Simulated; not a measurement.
# Si4Sm2Ag4, PBE: a self-consistent calculation at fixed positions

Program: an electronic-structure code (development build), plane waves with its own PAW datasets. The cell is strained, with displaced atoms. It was generated, and needn't be a real material.

## Input

Lengths are in Å, energies in eV and positions fractional. Keys for the starting density, mixing and convergence are left out.

```yaml
crystal:
  lattice:
    - [0.015266, 8.448138, 0.040367]
    - [4.2826, 0.007633, -0.006958]
    - [2.154037, 2.089974, -5.466149]
  atoms:
    - { symbol: Si, position: [0.199312, 0.383171, 0.230768] }
    - { symbol: Si, position: [0.663534, 0.412524, 0.235304] }
    - { symbol: Si, position: [0.3242, 0.61249, 0.763042] }
    - { symbol: Si, position: [0.80643, 0.621702, 0.743671] }
    - { symbol: Sm, position: [0.011885, 0.0211, 0.983051] }
    - { symbol: Sm, position: [0.499707, 0.015769, 0.973951] }
    - { symbol: Ag, position: [0.367503, 0.264708, 0.512266] }
    - { symbol: Ag, position: [0.856291, 0.260991, 0.510173] }
    - { symbol: Ag, position: [0.129901, 0.721908, 0.51596] }
    - { symbol: Ag, position: [0.616033, 0.756056, 0.516731] }
kpoints:
  mp_grid: { grid: [3, 5, 4], shift: [0.0, 0.0, 0.0] }
magnetization:
  spin_polarized: false
scf:
  occupations: { method: fermi_dirac }
  lower_state_search: "off"
hamiltonian:
  pseudopotentials: { kind: paw }
  xc: pbe
basis:
  ecutwfc: 420
```

## Result

- Free energy: -49388.4374 eV per cell, -4938.8437 eV per atom (its zero depends on the PAW datasets)
- Energy extrapolated to zero smearing: -49387.6053 eV per cell
- Valence electrons: 124
- k-points at the start of the run: 31
- Spin: not polarised

Electrons near each atom are the smooth valence density's integral over a sphere (radii in Å: Si 1.40, Sm 1.40, Ag 1.40). The spheres may overlap, only waves up to 11 Å⁻¹ are summed, and the values aren't ionic charges.

| Atom | Electrons |
|---|---|
| Si 1 | 3.28 |
| Si 2 | 3.28 |
| Si 3 | 3.54 |
| Si 4 | 3.44 |
| Sm 5 | 13.60 |
| Sm 6 | 13.67 |
| Ag 7 | 18.35 |
| Ag 8 | 18.24 |
| Ag 9 | 18.23 |
| Ag 10 | 18.36 |

Long-wave Fourier components of the smooth valence density, as the integral over the cell of the density times exp(-iG·r), in electrons:

| h k l | d, Å | Re | Im |
|---|---|---|---|
| 1 0 0 | 7.907 | -3.11 | -1.57 |
| 1 0 1 | 5.496 | 1.62 | -1.95 |
| 0 0 1 | 5.473 | -39.9 | 9.26 |
| 0 1 1 | 3.993 | 19.9 | 0.28 |
| 0 1 0 | 3.984 | 11.1 | -2.37 |
| 2 0 0 | 3.953 | 12.3 | -1.99 |
| 2 0 1 | 3.928 | 20.5 | 0.96 |
| 1 0 -1 | 3.902 | 1.59 | -0.12 |
| 1 1 1 | 3.767 | 0.39 | -4.03 |
| 1 -1 0 | 3.753 | -2.30 | 2.20 |
| 1 -1 -1 | 3.390 | 3.59 | -1.73 |
| 1 1 0 | 3.390 | -0.52 | 0.96 |
| 2 1 1 | 3.013 | -29.2 | -0.98 |
| 2 -1 0 | 3.002 | -28.0 | -4.06 |

This state isn't known to be the ground state. Spin polarisation was switched off, and a magnetic state may lie much lower.
